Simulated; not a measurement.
# Cu2MnGaTe4, PBE: a self-consistent calculation at fixed positions

Program: an electronic-structure code (development build), plane waves with its own PAW datasets. The cell is a known structure type with other elements put in, then strained and with its atoms displaced. It was generated, and needn't be a real material.

## Input

Lengths are in Å, energies in eV and positions fractional. Keys for the starting density, mixing and convergence are left out.

```yaml
crystal:
  lattice:
    - [-4.058534, 4.067982, 3.421804]
    - [4.060539, -4.064119, 3.419595]
    - [4.062926, 4.068512, -3.417211]
  atoms:
    - { symbol: Cu, position: [0.491755, 0.014315, 0.497795] }
    - { symbol: Cu, position: [0.985249, 0.517642, 0.493822] }
    - { symbol: Mn, position: [0.490351, 0.478908, 0.981687] }
    - { symbol: Ga, position: [0.990648, 0.982728, 0.011942] }
    - { symbol: Te, position: [0.444785, 0.408231, 0.335243] }
    - { symbol: Te, position: [0.534638, 0.930032, 0.997928] }
    - { symbol: Te, position: [0.057232, 0.029222, 0.610319] }
    - { symbol: Te, position: [0.936312, 0.55804, 0.994055] }
kpoints:
  mp_grid: { grid: [4, 4, 3], shift: [0.5, 0.0, 0.0] }
magnetization:
  spin_polarized: false
scf:
  occupations: { method: gaussian, width: 0.0391 }
  lower_state_search: "off"
hamiltonian:
  pseudopotentials: { kind: paw }
  xc: pbe
basis:
  ecutwfc: 420
```

## Result

- Free energy: -48847.7011 eV per cell, -6105.9626 eV per atom (its zero depends on the PAW datasets)
- Energy extrapolated to zero smearing: -48847.6976 eV per cell
- Valence electrons: 130
- k-points at the start of the run: 24
- Spin: not polarised

Electrons near each atom are the smooth valence density's integral over a sphere (radii in Å: Cu 1.40, Mn 1.40, Ga 1.40, Te 1.40). The spheres may overlap, only waves up to 11 Å⁻¹ are summed, and the values aren't ionic charges.

| Atom | Electrons |
|---|---|
| Cu 1 | 17.88 |
| Cu 2 | 17.90 |
| Mn 3 | 14.13 |
| Ga 4 | 11.85 |
| Te 5 | 14.06 |
| Te 6 | 13.95 |
| Te 7 | 13.99 |
| Te 8 | 14.01 |

Long-wave Fourier components of the smooth valence density, as its integral over the cell times exp(-iG·r), in electrons:

| h k l | d, Å | Re | Im |
|---|---|---|---|
| 0 0 1 | 5.752 | -0.47 | -2.55 |
| 1 -1 0 | 5.746 | -3.59 | -14.1 |
| 1 0 0 | 5.239 | -2.69 | -0.56 |
| 0 1 0 | 5.234 | -0.25 | 0.56 |
| 0 1 -1 | 5.233 | -1.96 | -0.63 |
| 1 0 -1 | 5.231 | -4.72 | -3.04 |
| 1 -1 1 | 4.068 | 21.2 | 4.75 |
| 1 -1 -1 | 4.062 | 22.9 | 7.59 |
| 1 1 -1 | 3.421 | 9.81 | -1.02 |
| 1 0 1 | 3.215 | -4.94 | 21.6 |
| 0 1 1 | 3.212 | -8.33 | 22.8 |
| 2 -1 0 | 3.212 | 0.06 | -24.3 |
| 0 1 -2 | 3.211 | 1.38 | 31.8 |
| 1 -2 1 | 3.210 | 0.13 | 23.7 |

This state isn't known to be the ground state.
